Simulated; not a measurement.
# Ba2YO6Re, a composed functional: a self-consistent calculation at fixed positions

Program: an electronic-structure code (development build), plane waves with its own PAW datasets. The cell matches entry 1525765 of the Crystallography Open Database, at 1.033 times its volume per atom.

## Input

Lengths are in Å, energies in eV and positions fractional. Keys for the starting density, mixing and convergence are left out.

```yaml
crystal:
  lattice:
    - [0.0, 4.18200906, 4.18200906]
    - [4.18200906, 0.0, 4.18200906]
    - [4.18200906, 4.18200906, 0.0]
  atoms:
    - { symbol: Ba, position: [0.25, 0.25, 0.25] }
    - { symbol: Ba, position: [0.75, 0.75, 0.75] }
    - { symbol: "Y", position: [0.5, 0.5, 0.5] }
    - { symbol: O, position: [0.75, 0.25, 0.25] }
    - { symbol: O, position: [0.25, 0.75, 0.25] }
    - { symbol: O, position: [0.25, 0.75, 0.75] }
    - { symbol: O, position: [0.75, 0.25, 0.75] }
    - { symbol: O, position: [0.25, 0.25, 0.75] }
    - { symbol: O, position: [0.75, 0.75, 0.25] }
    - { symbol: Re, position: [0.0, 0.0, 0.0] }
kpoints:
  mp_grid: { grid: [4, 4, 4], shift: [0.0, 0.0, 0.0] }
magnetization:
  spin_polarized: false
scf:
  occupations: { method: fermi_dirac, width: 0.0232 }
  lower_state_search: "off"
hamiltonian:
  pseudopotentials: { kind: paw }
  xc:
    exchange: { pbe: { weight: 1.0, kappa: 0.552, mu: 0.1765 } }
    correlation: pbe
basis:
  ecutwfc: 420
```

## Result

- Free energy: -29805.4984 eV per cell, -2980.5498 eV per atom (its zero depends on the PAW datasets)
- Energy extrapolated to zero smearing: -29805.4940 eV per cell
- Valence electrons: 82
- k-points at the start of the run: 8
- Spin: not polarised

Electrons near each atom are the smooth valence density's integral over a sphere (radii in Å: Ba 1.40, Y 1.40, O 0.95, Re 1.40). The spheres may overlap, only waves up to 11 Å⁻¹ are summed, and the values aren't ionic charges.

| Atom | Electrons |
|---|---|
| Ba 1 | 7.37 |
| Ba 2 | 7.37 |
| Y 3 | 9.75 |
| O 4 | 5.66 |
| O 5 | 5.66 |
| O 6 | 5.66 |
| O 7 | 5.66 |
| O 8 | 5.66 |
| O 9 | 5.66 |
| Re 10 | 13.61 |

Long-wave Fourier components of the smooth valence density, as its integral over the cell times exp(-iG·r), in electrons:

| h k l | d, Å | Re | Im |
|---|---|---|---|
| 0 0 1 | 4.829 | 3.45 | 0.00 |
| 0 1 0 | 4.829 | 3.45 | 0.00 |
| 1 0 0 | 4.829 | 3.45 | 0.00 |
| 1 1 1 | 4.829 | 3.45 | 0.00 |
| 0 1 1 | 4.182 | 17.3 | 0.00 |
| 1 0 1 | 4.182 | 17.3 | 0.00 |
| 1 1 0 | 4.182 | 17.3 | 0.00 |
| 0 1 -1 | 2.957 | 10.9 | 0.00 |
| 1 0 -1 | 2.957 | 10.9 | 0.00 |
| 1 1 2 | 2.957 | 10.9 | 0.00 |
| 1 2 1 | 2.957 | 10.9 | 0.00 |
| 1 -1 0 | 2.957 | 10.9 | 0.00 |
| 2 1 1 | 2.957 | 10.9 | 0.00 |
| 0 1 2 | 2.522 | 2.26 | 0.00 |

This state isn't known to be the ground state.
